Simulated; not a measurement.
# Pt4Sr, PBEsol: a self-consistent calculation at fixed positions

Program: an electronic-structure code (development build), plane waves with its own PAW datasets. The cell is a crystal's, with a point defect. It was generated, and needn't be a real material.

## Input

Lengths are in Å, energies in eV and positions fractional. Keys for the starting density, mixing and convergence are left out.

```yaml
crystal:
  lattice:
    - [5.447207, -0.013646, -0.080944]
    - [-2.735421, 4.752711, 0.019224]
    - [-0.065451, -0.019839, 4.319935]
  atoms:
    - { symbol: Pt, position: [0.487309, 0.967854, 0.499741] }
    - { symbol: Pt, position: [0.484841, 0.484165, 0.486564] }
    - { symbol: Pt, position: [0.994263, 0.500209, 0.49741] }
    - { symbol: Pt, position: [0.676534, 0.336737, 0.990611] }
    - { symbol: Sr, position: [0.995169, 0.992547, 0.999201] }
kpoints:
  mp_grid: { grid: [4, 4, 4], shift: [0.0, 0.5, 0.5] }
magnetization:
  spin_polarized: false
scf:
  occupations: { method: gaussian, width: 0.2789 }
  lower_state_search: "off"
hamiltonian:
  pseudopotentials: { kind: paw }
  xc: pbesol
basis:
  ecutwfc: 420
```

## Result

- Free energy: -53029.1050 eV per cell, -10605.8210 eV per atom (its zero depends on the PAW datasets)
- Energy extrapolated to zero smearing: -53029.0037 eV per cell
- Valence electrons: 82
- k-points at the start of the run: 32
- Spin: not polarised

Electrons near each atom are the smooth valence density's integral over a sphere (radii in Å: Pt 1.40, Sr 1.40). The spheres may overlap, only waves up to 11 Å⁻¹ are summed, and the values aren't ionic charges.

| Atom | Electrons |
|---|---|
| Pt 1 | 16.90 |
| Pt 2 | 16.93 |
| Pt 3 | 16.97 |
| Pt 4 | 17.01 |
| Sr 5 | 8.02 |

Long-wave Fourier components of the smooth valence density, as its integral over the cell times exp(-iG·r), in electrons:

| h k l | d, Å | Re | Im |
|---|---|---|---|
| 0 1 0 | 4.746 | -15.4 | -10.6 |
| 1 -1 0 | 4.734 | -15.2 | -11.2 |
| 1 0 0 | 4.713 | -14.0 | 11.1 |
| 0 0 1 | 4.318 | -21.2 | -0.57 |
| 1 0 -1 | 3.233 | 12.0 | 11.6 |
| 1 -1 -1 | 3.225 | 9.68 | -9.61 |
| 0 1 -1 | 3.209 | 10.1 | -11.5 |
| 0 1 1 | 3.179 | 11.0 | -9.86 |
| 1 -1 1 | 3.157 | 10.6 | -11.6 |
| 1 0 1 | 3.136 | 10.2 | 12.3 |
| 1 -2 0 | 2.742 | 4.46 | 4.14 |
| 1 1 0 | 2.729 | 4.07 | -1.73 |
| 2 -1 0 | 2.723 | 3.99 | -2.98 |
| 0 2 0 | 2.373 | 23.5 | 12.5 |

This state isn't known to be the ground state.
